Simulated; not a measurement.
# Rb2F5Ge, r2SCAN: a self-consistent calculation at fixed positions

Program: an electronic-structure code (development build), plane waves with its own PAW datasets. The cell is a crystal's, with a point defect. It was generated, and needn't be a real material.

## Input

Lengths are in Å, energies in eV and positions fractional. Keys for the starting density, mixing and convergence are left out.

```yaml
crystal:
  lattice:
    - [5.770578, 0.056943, -0.024394]
    - [-2.835975, 5.092115, 0.129681]
    - [-0.020077, 0.11165, 4.734328]
  atoms:
    - { symbol: Rb, position: [0.354086, 0.690178, 0.692919] }
    - { symbol: Rb, position: [0.693888, 0.384053, 0.325449] }
    - { symbol: F, position: [0.169942, 0.324695, 0.176934] }
    - { symbol: F, position: [0.712016, 0.887777, 0.249136] }
    - { symbol: F, position: [0.874159, 0.154051, 0.809384] }
    - { symbol: F, position: [0.337674, 0.177105, 0.727583] }
    - { symbol: F, position: [0.871256, 0.728095, 0.80597] }
    - { symbol: Ge, position: [0.011324, 0.019, 0.024062] }
kpoints:
  mp_grid: { grid: [4, 4, 4], shift: [0.0, 0.5, 0.0] }
magnetization:
  spin_polarized: false
scf:
  occupations: { method: cold, width: 0.0103 }
  lower_state_search: "off"
hamiltonian:
  pseudopotentials: { kind: paw }
  xc: r2scan
total_charge: -1
basis:
  ecutwfc: 500
```

## Result

- Free energy: -14907.8797 eV per cell, -1863.4850 eV per atom (its zero depends on the PAW datasets)
- Energy extrapolated to zero smearing: -14907.8797 eV per cell
- Valence electrons: 68
- k-points at the start of the run: 32
- Spin: not polarised

Electrons near each atom are the smooth valence density's integral over a sphere (radii in Å: Rb 1.40, F 0.96, Ge 1.40). The spheres may overlap, only waves up to 11 Å⁻¹ are summed, and the values aren't ionic charges.

| Atom | Electrons |
|---|---|
| Rb 1 | 7.50 |
| Rb 2 | 7.51 |
| F 3 | 6.84 |
| F 4 | 6.80 |
| F 5 | 6.89 |
| F 6 | 6.75 |
| F 7 | 6.80 |
| Ge 8 | 15.01 |

Long-wave Fourier components of the smooth valence density, as its integral over the cell times exp(-iG·r), in electrons:

| h k l | d, Å | Re | Im |
|---|---|---|---|
| 0 1 0 | 5.116 | 12.3 | -5.95 |
| 1 0 0 | 5.069 | 12.9 | 4.29 |
| 1 -1 0 | 4.984 | 19.0 | 6.66 |
| 0 0 1 | 4.730 | 12.9 | 4.62 |
| 0 1 1 | 3.557 | 7.93 | 0.17 |
| 1 0 1 | 3.485 | 22.3 | 0.29 |
| 1 -1 -1 | 3.485 | 8.18 | 6.79 |
| 1 0 -1 | 3.433 | 10.8 | -0.56 |
| 0 1 -1 | 3.395 | 15.4 | -5.15 |
| 1 -1 1 | 3.380 | 19.0 | 1.83 |
| 1 1 0 | 2.962 | 2.46 | 0.91 |
| 1 -2 0 | 2.911 | 12.1 | 6.51 |
| 2 -1 0 | 2.885 | 12.7 | 2.14 |
| 0 2 0 | 2.558 | -5.34 | -1.88 |

This state isn't known to be the ground state.
